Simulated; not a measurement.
# Se2Ti2, r2SCAN: a self-consistent calculation at fixed positions

Program: an electronic-structure code (development build), plane waves with its own PAW datasets. The cell is strained, with displaced atoms. It was generated, and needn't be a real material.

## Input

Lengths are in Å, energies in eV and positions fractional. Keys for the starting density, mixing and convergence are left out.

```yaml
crystal:
  lattice:
    - [1.805691, 3.129499, -0.02558]
    - [-1.812845, 3.133629, 0.008191]
    - [-0.056631, -0.016836, 6.07006]
  atoms:
    - { symbol: Se, position: [0.983843, 0.001109, 0.981416] }
    - { symbol: Se, position: [0.017113, 0.960793, 0.505807] }
    - { symbol: Ti, position: [0.34632, 0.308606, 0.250039], spin: 1.0 }
    - { symbol: Ti, position: [0.629112, 0.678598, 0.755085], spin: 1.0 }
kpoints:
  mp_grid: { grid: [6, 6, 3], shift: [0.5, 0.0, 0.5] }
magnetization:
  spin_polarized: true
scf:
  occupations: { method: fermi_dirac }
hamiltonian:
  pseudopotentials: { kind: paw }
  xc: r2scan
basis:
  ecutwfc: 500
```

## Result

- Free energy: -15968.3197 eV per cell, -3992.0799 eV per atom (its zero depends on the PAW datasets)
- Energy extrapolated to zero smearing: -15968.2606 eV per cell
- Valence electrons: 56
- k-points at the start of the run: 54
- Spin: collinear
- Total spin moment of the cell: about 1.3 μB

Electrons near each atom are the smooth valence density's integral over a sphere (radii in Å: Se 1.40, Ti 1.40). The spheres may overlap, only waves up to 11 Å⁻¹ are summed, and the values aren't ionic charges. The spin moments are the program's own, from other spheres that don't overlap.

| Atom | Electrons | Spin moment, μB |
|---|---|---|
| Se 1 | 15.49 | -0.02 |
| Se 2 | 15.47 | -0.02 |
| Ti 3 | 10.91 | 0.71 |
| Ti 4 | 11.13 | 0.36 |

Long-wave Fourier components of the smooth valence density, as its integral over the cell times exp(-iG·r), in electrons:

| h k l | d, Å | Re | Im |
|---|---|---|---|
| 0 0 1 | 6.069 | 0.24 | 2.20 |
| 0 1 0 | 3.136 | 16.1 | 2.45 |
| 1 1 0 | 3.131 | 15.4 | 1.78 |
| 1 0 0 | 3.130 | 12.8 | -0.81 |
| 0 0 2 | 3.035 | 6.88 | 2.25 |
| 1 0 -1 | 2.803 | 10.5 | 1.62 |
| 0 1 1 | 2.801 | -12.6 | -1.34 |
| 1 1 -1 | 2.789 | -12.0 | -3.69 |
| 1 1 1 | 2.777 | 11.8 | 2.30 |
| 0 1 -1 | 2.771 | 12.7 | -3.48 |
| 1 0 1 | 2.760 | -10.8 | 3.08 |
| 1 0 -2 | 2.200 | 24.1 | -0.67 |
| 0 1 2 | 2.196 | 20.7 | 3.37 |
| 1 1 -2 | 2.185 | 21.3 | 1.30 |

This state isn't known to be the ground state.
